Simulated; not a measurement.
# Yb2S4Na2, r2SCAN: a self-consistent calculation at fixed positions

Program: an electronic-structure code (development build), plane waves with its own PAW datasets. The cell is disordered. It was generated, and needn't be a real material.

## Input

Lengths are in Å, energies in eV and positions fractional. Keys for the starting density, mixing and convergence are left out.

```yaml
crystal:
  lattice:
    - [6.084375, 0.348199, 0.554871]
    - [0.325324, 5.274771, -0.302227]
    - [-0.493514, 0.586396, 5.498698]
  atoms:
    - { symbol: Yb, position: [0.031405, 0.947465, 0.166171] }
    - { symbol: Yb, position: [0.289743, 0.699678, 0.669501] }
    - { symbol: S, position: [0.932423, 0.369681, 0.696295] }
    - { symbol: S, position: [0.519292, 0.947512, 0.20978] }
    - { symbol: S, position: [0.3003, 0.314189, 0.325336] }
    - { symbol: S, position: [0.519903, 0.258023, 0.896995] }
    - { symbol: Na, position: [0.713882, 0.461537, 0.270853] }
    - { symbol: Na, position: [0.772087, 0.885075, 0.670657] }
kpoints:
  mp_grid: { grid: [3, 4, 3], shift: [0.0, 0.0, 0.0] }
magnetization:
  spin_polarized: false
scf:
  occupations: { method: tetrahedron }
  lower_state_search: standard
hamiltonian:
  pseudopotentials: { kind: paw }
  xc: r2scan
basis:
  ecutwfc: 500
```

## Result

- Free energy: -34215.8895 eV per cell, -4276.9862 eV per atom (its zero depends on the PAW datasets)
- Valence electrons: 90
- k-points at the start of the run: 19
- Spin: not polarised

Electrons near each atom are the smooth valence density's integral over a sphere (radii in Å: Yb 1.40, S 1.32, Na 1.40). The spheres may overlap, only waves up to 11 Å⁻¹ are summed, and the values aren't ionic charges.

| Atom | Electrons |
|---|---|
| Yb 1 | 22.01 |
| Yb 2 | 22.01 |
| S 3 | 5.18 |
| S 4 | 5.38 |
| S 5 | 5.28 |
| S 6 | 5.29 |
| Na 7 | 8.38 |
| Na 8 | 8.39 |

Long-wave Fourier components of the smooth valence density, as its integral over the cell times exp(-iG·r), in electrons:

| h k l | d, Å | Re | Im |
|---|---|---|---|
| 1 0 0 | 6.081 | 8.08 | -10.4 |
| 0 0 1 | 5.547 | -3.32 | -2.07 |
| 0 1 0 | 5.255 | 10.3 | 18.7 |
| 1 1 0 | 4.217 | 30.0 | 5.35 |
| 1 0 1 | 4.103 | 15.6 | -7.45 |
| 1 0 -1 | 4.093 | -2.22 | 16.2 |
| 0 1 1 | 3.899 | -0.91 | -21.0 |
| 1 -1 0 | 3.772 | 2.53 | -2.11 |
| 0 1 -1 | 3.736 | 24.9 | 5.09 |
| 1 1 1 | 3.417 | -5.37 | -0.76 |
| 1 1 -1 | 3.300 | 11.0 | 2.83 |
| 1 -1 -1 | 3.162 | 34.4 | 11.0 |
| 1 -1 1 | 3.078 | -12.8 | -34.9 |
| 2 0 0 | 3.040 | -6.91 | 2.56 |

This state isn't known to be the ground state.
